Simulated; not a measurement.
# Ge3Nd2Si2, a composed functional: a self-consistent calculation at fixed positions

Program: an electronic-structure code (development build), plane waves with its own PAW datasets. The cell is a known structure type with other elements put in, at an estimated volume. It was generated, and needn't be a real material.

## Input

Lengths are in Å, energies in eV and positions fractional. Keys for the starting density, mixing and convergence are left out.

```yaml
crystal:
  lattice:
    - [0.0, 4.220687, 0.0]
    - [5.289811, -2.110344, 0.0]
    - [1.252466, 0.0, -6.785485]
  atoms:
    - { symbol: Ge, position: [0.0, 0.0, 0.0] }
    - { symbol: Nd, position: [0.61933, 0.23866, 0.67687] }
    - { symbol: Nd, position: [0.38067, 0.76134, 0.32313] }
    - { symbol: Ge, position: [0.3051, 0.6102, 0.8669] }
    - { symbol: Ge, position: [0.6949, 0.3898, 0.1331] }
    - { symbol: Si, position: [0.0943, 0.1886, 0.3613] }
    - { symbol: Si, position: [0.9057, 0.8114, 0.6387] }
kpoints:
  mp_grid: { grid: [5, 4, 3], shift: [0.5, 0.5, 0.5] }
magnetization:
  spin_polarized: false
scf:
  occupations: { method: fermi_dirac, width: 0.063 }
  lower_state_search: standard
hamiltonian:
  pseudopotentials: { kind: paw }
  xc: { exchange: r2scan, correlation: pbesol }
basis:
  ecutwfc: 500
```

## Result

- Free energy: -28915.7218 eV per cell, -4130.8174 eV per atom (its zero depends on the PAW datasets)
- Energy extrapolated to zero smearing: -28915.5536 eV per cell
- Valence electrons: 78
- k-points at the start of the run: 30
- Spin: not polarised

Electrons near each atom are the smooth valence density's integral over a sphere (radii in Å: Ge 1.40, Nd 1.40, Si 1.40). The spheres may overlap, only waves up to 11 Å⁻¹ are summed, and the values aren't ionic charges.

| Atom | Electrons |
|---|---|
| Ge 1 | 12.76 |
| Nd 2 | 11.56 |
| Nd 3 | 11.56 |
| Ge 4 | 12.79 |
| Ge 5 | 12.79 |
| Si 6 | 3.36 |
| Si 7 | 3.36 |

Long-wave Fourier components of the smooth valence density, as its integral over the cell times exp(-iG·r), in electrons:

| h k l | d, Å | Re | Im |
|---|---|---|---|
| 0 0 1 | 6.785 | 15.5 | 0.00 |
| 0 1 0 | 5.202 | -3.01 | 0.00 |
| 0 1 1 | 4.546 | 0.88 | 0.00 |
| 1 0 0 | 3.911 | -5.89 | 0.00 |
| 1 -1 0 | 3.911 | -5.89 | 0.00 |
| 0 1 -1 | 3.808 | -3.94 | 0.00 |
| 1 0 1 | 3.493 | 12.8 | 0.00 |
| 1 -1 -1 | 3.493 | 12.8 | 0.00 |
| 0 0 2 | 3.393 | -1.33 | 0.00 |
| 1 0 -1 | 3.293 | 4.52 | 0.00 |
| 1 -1 1 | 3.293 | 4.52 | 0.00 |
| 0 1 2 | 3.112 | -10.3 | 0.00 |
| 1 1 0 | 2.679 | 31.2 | 0.00 |
| 1 -2 0 | 2.679 | 31.2 | 0.00 |

This state isn't known to be the ground state.
